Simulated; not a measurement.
# Hf2SiSbO8, PBE: a self-consistent calculation at fixed positions

Program: an electronic-structure code (development build), plane waves with its own PAW datasets. The cell is a crystal's, with a point defect. It was generated, and needn't be a real material.

## Input

Lengths are in Å, energies in eV and positions fractional. Keys for the starting density, mixing and convergence are left out.

```yaml
crystal:
  lattice:
    - [-3.16769, 3.266233, 2.948752]
    - [3.260699, -3.289217, 3.076596]
    - [3.192866, 3.314393, -2.974084]
  atoms:
    - { symbol: Hf, position: [0.869054, 0.118698, 0.754734] }
    - { symbol: Hf, position: [0.136226, 0.881226, 0.254756] }
    - { symbol: Si, position: [0.382208, 0.618387, 0.760654] }
    - { symbol: Sb, position: [0.628946, 0.374564, 0.247621] }
    - { symbol: O, position: [0.255001, 0.203997, 0.062821] }
    - { symbol: O, position: [0.204777, 0.639915, 0.948251] }
    - { symbol: O, position: [0.619681, 0.198654, 0.433365] }
    - { symbol: O, position: [0.206781, 0.262221, 0.565588] }
    - { symbol: O, position: [0.735346, 0.80561, 0.942129] }
    - { symbol: O, position: [0.803218, 0.742205, 0.426578] }
    - { symbol: O, position: [0.370212, 0.809225, 0.567131] }
    - { symbol: O, position: [0.814653, 0.374322, 0.073893] }
kpoints:
  mp_grid: { grid: [4, 4, 4], shift: [0.5, 0.0, 0.0] }
magnetization:
  spin_polarized: false
scf:
  occupations: { method: fermi_dirac }
  lower_state_search: "off"
hamiltonian:
  pseudopotentials: { kind: paw }
  xc: pbe
basis:
  ecutwfc: 420
```

## Result

- Free energy: -43103.1305 eV per cell, -3591.9275 eV per atom (its zero depends on the PAW datasets)
- Energy extrapolated to zero smearing: -43103.0509 eV per cell
- Valence electrons: 119
- k-points at the start of the run: 32
- Spin: not polarised

Electrons near each atom are the smooth valence density's integral over a sphere (radii in Å: Hf 1.40, Si 1.40, Sb 1.40, O 0.95). The spheres may overlap, only waves up to 11 Å⁻¹ are summed, and the values aren't ionic charges.

| Atom | Electrons |
|---|---|
| Hf 1 | 24.28 |
| Hf 2 | 24.42 |
| Si 3 | 7.49 |
| Sb 4 | 17.44 |
| O 5 | 6.06 |
| O 6 | 5.94 |
| O 7 | 6.11 |
| O 8 | 5.92 |
| O 9 | 5.93 |
| O 10 | 6.08 |
| O 11 | 5.85 |
| O 12 | 6.22 |

Long-wave Fourier components of the smooth valence density, as its integral over the cell times exp(-iG·r), in electrons:

| h k l | d, Å | Re | Im |
|---|---|---|---|
| 0 0 1 | 4.625 | 0.64 | -10.3 |
| 1 -1 0 | 4.588 | -0.39 | -9.18 |
| 0 1 0 | 4.473 | 20.7 | -6.39 |
| 0 1 -1 | 4.460 | -19.3 | -7.34 |
| 1 0 0 | 4.426 | 17.4 | 5.64 |
| 1 0 -1 | 4.335 | 20.9 | -5.05 |
| 1 -1 1 | 3.290 | -53.0 | 3.43 |
| 1 -1 -1 | 3.225 | 52.1 | 1.25 |
| 1 1 -1 | 3.011 | 3.55 | 6.86 |
| 1 -2 1 | 2.651 | -8.20 | -4.24 |
| 1 0 1 | 2.650 | -6.70 | 5.58 |
| 0 1 1 | 2.643 | 5.61 | 5.50 |
| 1 -2 0 | 2.636 | -5.57 | 6.00 |
| 0 1 -2 | 2.635 | -7.15 | 3.39 |

This state isn't known to be the ground state.
